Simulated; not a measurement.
# AsLiS4Mn, r2SCAN +U: a self-consistent calculation at fixed positions

Program: an electronic-structure code (development build), plane waves with its own PAW datasets. The cell is a known structure type with other elements put in, at an estimated volume. It was generated, and needn't be a real material.

## Input

Lengths are in Å, energies in eV and positions fractional. Keys for the starting density, mixing and convergence are left out.

```yaml
crystal:
  lattice:
    - [0.0, 5.77272278, 0.0]
    - [5.77272278, 0.0, 0.0]
    - [2.88636139, 2.88636139, -4.48397116]
  atoms:
    - { symbol: As, position: [0.75, 0.25, 0.5] }
    - { symbol: Li, position: [0.5, 0.5, 0.0] }
    - { symbol: S, position: [0.412, 0.9223, 0.7304] }
    - { symbol: S, position: [0.0777, 0.1424, 0.2696] }
    - { symbol: S, position: [0.8576, 0.3473, 0.7304] }
    - { symbol: S, position: [0.6527, 0.588, 0.2696] }
    - { symbol: Mn, position: [0.0, 0.0, 0.0], spin: -0.86 }
kpoints:
  mp_grid: { grid: [4, 4, 4], shift: [0.0, 0.0, 0.5] }
magnetization:
  spin_polarized: true
scf:
  occupations: { method: fermi_dirac }
hamiltonian:
  pseudopotentials: { kind: paw }
  xc: r2scan
  hubbard:
    projectors: all-electron-ortho-atomic
    sites: [{ species: Mn, l: d, u_eff: 1.73 }]
basis:
  ecutwfc: 500
```

## Result

- Free energy: -12600.6893 eV per cell, -1800.0985 eV per atom (its zero depends on the PAW datasets)
- Energy extrapolated to zero smearing: -12600.6893 eV per cell
- Valence electrons: 57
- k-points at the start of the run: 12
- Spin: collinear
- Total spin moment of the cell: about -5.0 μB

Electrons near each atom are the smooth valence density's integral over a sphere (radii in Å: As 1.40, Li 1.40, S 1.32, Mn 1.40). The spheres may overlap, only waves up to 11 Å⁻¹ are summed, and the values aren't ionic charges. The spin moments are the program's own, from other spheres that don't overlap.

| Atom | Electrons | Spin moment, μB |
|---|---|---|
| As 1 | 15.24 | -0.02 |
| Li 2 | 2.87 | -0.01 |
| S 3 | 5.61 | -0.02 |
| S 4 | 5.61 | -0.02 |
| S 5 | 5.61 | -0.02 |
| S 6 | 5.61 | -0.02 |
| Mn 7 | 14.24 | -4.19 |

Eigenvalues of the Hubbard occupation matrices (spin up; spin down):

- Mn 7 3d: 0.03 0.04 0.09 0.09 0.12; 0.98 0.99 0.99 0.99 0.99

Long-wave Fourier components of the smooth valence density, as its integral over the cell times exp(-iG·r), in electrons:

| h k l | d, Å | Re | Im |
|---|---|---|---|
| 0 1 0 | 4.854 | 10.7 | -15.0 |
| 0 1 1 | 4.854 | 10.7 | 15.0 |
| 1 0 0 | 4.854 | 10.7 | 15.0 |
| 1 0 1 | 4.854 | 10.7 | -15.0 |
| 0 0 1 | 4.484 | 0.34 | 0.00 |
| 1 1 1 | 4.082 | 1.85 | 0.00 |
| 1 -1 0 | 4.082 | 1.85 | 0.00 |
| 1 1 0 | 3.018 | 22.2 | -10.2 |
| 1 1 2 | 3.018 | 22.2 | 10.2 |
| 1 -1 1 | 3.018 | 22.2 | -10.2 |
| 1 -1 -1 | 3.018 | 22.2 | 10.2 |
| 0 2 1 | 2.886 | 12.5 | 0.00 |
| 2 0 1 | 2.886 | 12.5 | 0.00 |
| 0 1 2 | 2.655 | 7.58 | -7.99 |

This state isn't known to be the ground state.
